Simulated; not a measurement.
# F6BiCs2, r2SCAN: a self-consistent calculation at fixed positions

Program: an electronic-structure code (development build), plane waves with its own PAW datasets. The cell is a crystal's, with a point defect. It was generated, and needn't be a real material.

## Input

Lengths are in Å, energies in eV and positions fractional. Keys for the starting density, mixing and convergence are left out.

```yaml
crystal:
  lattice:
    - [0.100587, 4.771242, 4.804079]
    - [4.780419, 0.040547, 4.864119]
    - [4.821333, 4.872196, -0.000368]
  atoms:
    - { symbol: F, position: [0.763569, 0.229732, 0.236036] }
    - { symbol: F, position: [0.233222, 0.757063, 0.229184] }
    - { symbol: F, position: [0.240047, 0.761129, 0.76669] }
    - { symbol: F, position: [0.751914, 0.254313, 0.757097] }
    - { symbol: F, position: [0.243089, 0.220255, 0.777538] }
    - { symbol: F, position: [0.750744, 0.775823, 0.239624] }
    - { symbol: Bi, position: [0.017626, 0.000774, 0.991193] }
    - { symbol: Cs, position: [0.247638, 0.250722, 0.258049] }
    - { symbol: Cs, position: [0.749973, 0.741992, 0.755931] }
kpoints:
  mp_grid: { grid: [4, 3, 3], shift: [0.5, 0.5, 0.5] }
magnetization:
  spin_polarized: false
scf:
  occupations: { method: fermi_dirac, width: 0.0162 }
  lower_state_search: "off"
hamiltonian:
  pseudopotentials: { kind: paw }
  xc: r2scan
basis:
  ecutwfc: 500
```

## Result

- Free energy: -28646.6301 eV per cell, -3182.9589 eV per atom (its zero depends on the PAW datasets)
- Energy extrapolated to zero smearing: -28646.6250 eV per cell
- Valence electrons: 75
- k-points at the start of the run: 18
- Spin: not polarised

Electrons near each atom are the smooth valence density's integral over a sphere (radii in Å: F 0.96, Bi 1.40, Cs 1.40). The spheres may overlap, only waves up to 11 Å⁻¹ are summed, and the values aren't ionic charges.

| Atom | Electrons |
|---|---|
| F 1 | 6.64 |
| F 2 | 6.66 |
| F 3 | 6.65 |
| F 4 | 6.62 |
| F 5 | 6.67 |
| F 6 | 6.62 |
| Bi 7 | 12.53 |
| Cs 8 | 6.67 |
| Cs 9 | 6.67 |

Long-wave Fourier components of the smooth valence density, as its integral over the cell times exp(-iG·r), in electrons:

| h k l | d, Å | Re | Im |
|---|---|---|---|
| 1 1 1 | 5.591 | 16.4 | -0.53 |
| 0 0 1 | 5.591 | 15.6 | 0.57 |
| 0 1 0 | 5.527 | 15.0 | -0.01 |
| 1 0 0 | 5.436 | 13.6 | -1.12 |
| 1 1 0 | 4.834 | 13.0 | -1.62 |
| 1 0 1 | 4.800 | 12.9 | -2.04 |
| 0 1 1 | 4.749 | 13.0 | 0.07 |
| 0 1 -1 | 3.428 | 5.17 | 0.59 |
| 1 1 2 | 3.427 | 5.18 | -2.48 |
| 1 2 1 | 3.409 | 5.08 | -0.59 |
| 2 1 1 | 3.384 | 4.62 | -2.65 |
| 1 0 -1 | 3.366 | 4.53 | -1.81 |
| 1 -1 0 | 3.327 | 4.25 | -1.41 |
| 1 0 2 | 2.924 | 8.69 | -0.58 |

This state isn't known to be the ground state.
